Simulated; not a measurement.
# Ag8Te4, r2SCAN: a self-consistent calculation at fixed positions

Program: an electronic-structure code (development build), plane waves with its own PAW datasets. The cell is a slab in vacuum. It was generated, and needn't be a real material.

## Input

Lengths are in Å, energies in eV and positions fractional. Keys for the starting density, mixing and convergence are left out.

```yaml
crystal:
  lattice:
    - [7.961926, 0.0, 0.0]
    - [0.045181, -4.398668, 0.0]
    - [0.0, 0.0, 18.328102]
  atoms:
    - { symbol: Ag, position: [0.986801, 0.162004, 0.375376] }
    - { symbol: Ag, position: [0.87008, 0.659818, 0.276172] }
    - { symbol: Ag, position: [0.571702, 0.870252, 0.080673] }
    - { symbol: Ag, position: [0.680759, 0.348485, 0.176321] }
    - { symbol: Ag, position: [0.443583, 0.831303, 0.226193] }
    - { symbol: Ag, position: [0.811231, 0.362187, 0.028796] }
    - { symbol: Ag, position: [0.103958, 0.157602, 0.229396] }
    - { symbol: Ag, position: [0.140421, 0.661323, 0.026217] }
    - { symbol: Te, position: [0.657577, 0.158181, 0.320607] }
    - { symbol: Te, position: [0.202217, 0.672251, 0.329545] }
    - { symbol: Te, position: [0.904129, 0.837753, 0.130673] }
    - { symbol: Te, position: [0.349667, 0.357666, 0.124454] }
kpoints:
  mp_grid: { grid: [3, 4, 1], shift: [0.0, 0.5, 0.0] }
magnetization:
  spin_polarized: false
scf:
  occupations: { method: fermi_dirac }
  lower_state_search: "off"
hamiltonian:
  pseudopotentials: { kind: paw }
  xc: r2scan
basis:
  ecutwfc: 500
```

## Result

- Free energy: -88808.4432 eV per cell, -7400.7036 eV per atom (its zero depends on the PAW datasets)
- Energy extrapolated to zero smearing: -88808.3992 eV per cell
- Valence electrons: 216
- k-points at the start of the run: 6
- Spin: not polarised

Electrons near each atom are the smooth valence density's integral over a sphere (radii in Å: Ag 1.40, Te 1.40). The spheres may overlap, only waves up to 11 Å⁻¹ are summed, and the values aren't ionic charges.

| Atom | Electrons |
|---|---|
| Ag 1 | 17.99 |
| Ag 2 | 18.13 |
| Ag 3 | 18.03 |
| Ag 4 | 18.15 |
| Ag 5 | 18.05 |
| Ag 6 | 17.92 |
| Ag 7 | 18.04 |
| Ag 8 | 17.93 |
| Te 9 | 14.13 |
| Te 10 | 14.12 |
| Te 11 | 14.16 |
| Te 12 | 14.14 |

Long-wave Fourier components of the smooth valence density, as the integral over the cell of the density times exp(-iG·r), in electrons:

| h k l | d, Å | Re | Im |
|---|---|---|---|
| 0 0 1 | 18.328 | 58.1 | -152 |
| 0 0 2 | 9.164 | -37.6 | -33.7 |
| 1 0 0 | 7.962 | 21.5 | 18.7 |
| 1 0 1 | 7.302 | 1.08 | -0.04 |
| 1 0 -1 | 7.302 | -23.4 | 19.5 |
| 0 0 3 | 6.109 | 26.7 | -11.2 |
| 1 0 2 | 6.010 | 14.1 | 29.2 |
| 1 0 -2 | 6.010 | -3.58 | -29.0 |
| 1 0 3 | 4.847 | 38.5 | -0.52 |
| 1 0 -3 | 4.847 | 26.0 | 1.13 |
| 0 0 4 | 4.582 | 3.87 | -34.0 |
| 0 1 0 | 4.399 | -1.07 | 1.87 |
| 0 1 1 | 4.277 | -16.4 | 4.88 |
| 0 1 -1 | 4.277 | -15.3 | 20.0 |

This state isn't known to be the ground state.
